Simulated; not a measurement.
# B2Au2Bi2, a composed functional: a self-consistent calculation at fixed positions

Program: an electronic-structure code (development build), plane waves with its own PAW datasets. The cell is a known structure type with other elements put in, at an estimated volume. It was generated, and needn't be a real material.

## Input

Lengths are in Å, energies in eV and positions fractional. Keys for the starting density, mixing and convergence are left out.

```yaml
crystal:
  lattice:
    - [2.099893, 3.63712, 0.0]
    - [-2.099893, 3.63712, 0.0]
    - [0.0, 0.0, 7.599906]
  atoms:
    - { symbol: B, position: [0.3333, 0.3334, 0.25] }
    - { symbol: B, position: [0.6666, 0.6667, 0.75] }
    - { symbol: Au, position: [0.0, 0.0, 0.0] }
    - { symbol: Au, position: [0.0, 0.0, 0.5] }
    - { symbol: Bi, position: [0.3333, 0.3334, 0.75] }
    - { symbol: Bi, position: [0.6666, 0.6667, 0.25] }
kpoints:
  mp_grid: { grid: [3, 3, 2], shift: [0, 0, 0] }
magnetization:
  spin_polarized: false
scf:
  occupations: { method: fermi_dirac }
hamiltonian:
  pseudopotentials: { kind: paw }
  xc:
    exchange: pbe
    correlation: pbe
    exx: { coeff: 0.449, omega: 0.108 }
basis:
  ecutwfc: 420
```

## Result

The hybrid ran on the mesh above. Its free energy and density were then corrected to a 5×5×3 mesh, by adding the change that a PBE run showed between the two meshes.

- Free energy: -51420.7227 eV per cell, -8570.1205 eV per atom (its zero depends on the PAW datasets)
- Valence electrons: 74
- k-points at the start of the run: 8
- Spin: not polarised

Electrons near each atom are the smooth valence density's integral over a sphere (radii in Å: B 1.15, Au 1.40, Bi 1.40). The spheres may overlap, only waves up to 11 Å⁻¹ are summed, and the values aren't ionic charges.

| Atom | Electrons |
|---|---|
| B 1 | 2.36 |
| B 2 | 2.36 |
| Au 3 | 17.80 |
| Au 4 | 17.80 |
| Bi 5 | 12.91 |
| Bi 6 | 12.91 |

Long-wave Fourier components of the smooth valence density, as its integral over the cell times exp(-iG·r), in electrons:

| h k l | d, Å | Re | Im |
|---|---|---|---|
| 0 0 2 | 3.800 | 4.86 | 0.00 |
| 0 1 0 | 3.637 | 16.1 | 0.00 |
| 1 0 0 | 3.637 | 16.1 | 0.00 |
| 1 1 0 | 3.637 | 16.1 | 0.00 |
| 0 1 1 | 3.281 | 12.4 | 0.00 |
| 0 1 -1 | 3.281 | -12.4 | 0.00 |
| 1 0 1 | 3.281 | 12.4 | 0.00 |
| 1 0 -1 | 3.281 | -12.4 | 0.00 |
| 1 1 1 | 3.281 | -12.4 | 0.00 |
| 1 1 -1 | 3.281 | 12.4 | 0.00 |
| 0 1 2 | 2.627 | 28.4 | 0.00 |
| 0 1 -2 | 2.627 | 28.4 | 0.00 |
| 1 0 2 | 2.627 | 28.4 | 0.00 |
| 1 0 -2 | 2.627 | 28.4 | 0.00 |

This state isn't known to be the ground state.
